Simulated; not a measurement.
# Ag2Ir2O6, PBE: a self-consistent calculation at fixed positions

Program: an electronic-structure code (development build), plane waves with its own PAW datasets. The cell is a known structure type with other elements put in, at an estimated volume. It was generated, and needn't be a real material.

## Input

Lengths are in Å, energies in eV and positions fractional. Keys for the starting density, mixing and convergence are left out.

```yaml
crystal:
  lattice:
    - [2.658778, 4.605134, 0.0]
    - [-2.658778, 4.605134, 0.0]
    - [0.0, -3.07009, 4.398936]
  atoms:
    - { symbol: Ag, position: [0.0, 0.0, 0.0] }
    - { symbol: Ag, position: [0.5, 0.5, 0.5] }
    - { symbol: Ir, position: [0.2212, 0.2212, 0.6636] }
    - { symbol: Ir, position: [0.7212, 0.7212, 0.1636] }
    - { symbol: O, position: [0.3973, 0.5233, 0.8629] }
    - { symbol: O, position: [0.9423, 0.3973, 0.8629] }
    - { symbol: O, position: [0.5233, 0.9423, 0.8629] }
    - { symbol: O, position: [0.4423, 0.0233, 0.3629] }
    - { symbol: O, position: [0.0233, 0.8973, 0.3629] }
    - { symbol: O, position: [0.8973, 0.4423, 0.3629] }
kpoints:
  mp_grid: { grid: [4, 4, 4], shift: [0.0, 0.0, 0.5] }
magnetization:
  spin_polarized: false
scf:
  occupations: { method: fermi_dirac, width: 0.0103 }
  lower_state_search: "off"
hamiltonian:
  pseudopotentials: { kind: paw }
  xc: pbe
total_charge: 1
basis:
  ecutwfc: 420
```

## Result

- Free energy: -42457.2450 eV per cell, -4245.7245 eV per atom (its zero depends on the PAW datasets)
- Energy extrapolated to zero smearing: -42457.2430 eV per cell
- Valence electrons: 107
- k-points at the start of the run: 10
- Spin: not polarised

Electrons near each atom are the smooth valence density's integral over a sphere (radii in Å: Ag 1.40, Ir 1.40, O 0.95). The spheres may overlap, only waves up to 11 Å⁻¹ are summed, and the values aren't ionic charges.

| Atom | Electrons |
|---|---|
| Ag 1 | 18.02 |
| Ag 2 | 18.02 |
| Ir 3 | 16.93 |
| Ir 4 | 16.93 |
| O 5 | 5.75 |
| O 6 | 5.75 |
| O 7 | 5.75 |
| O 8 | 5.75 |
| O 9 | 5.75 |
| O 10 | 5.75 |

Long-wave Fourier components of the smooth valence density, as its integral over the cell times exp(-iG·r), in electrons:

| h k l | d, Å | Re | Im |
|---|---|---|---|
| 1 1 0 | 3.776 | 0.91 | -14.0 |
| 0 1 -1 | 3.776 | 0.91 | 14.0 |
| 1 0 -1 | 3.776 | 0.91 | 14.0 |
| 0 1 1 | 2.682 | 32.2 | 5.54 |
| 1 0 1 | 2.682 | 32.2 | 5.54 |
| 1 1 -2 | 2.682 | 32.2 | -5.54 |
| 1 2 -1 | 2.659 | 30.9 | 0.00 |
| 2 1 -1 | 2.659 | 30.9 | 0.00 |
| 1 -1 0 | 2.659 | 30.9 | 0.00 |
| 1 2 0 | 2.275 | -7.88 | 6.72 |
| 1 2 -2 | 2.275 | 7.88 | 6.72 |
| 1 -1 1 | 2.275 | -7.88 | 6.72 |
| 1 -1 -1 | 2.275 | 7.88 | 6.72 |
| 2 1 0 | 2.275 | 7.88 | -6.72 |

This state isn't known to be the ground state.
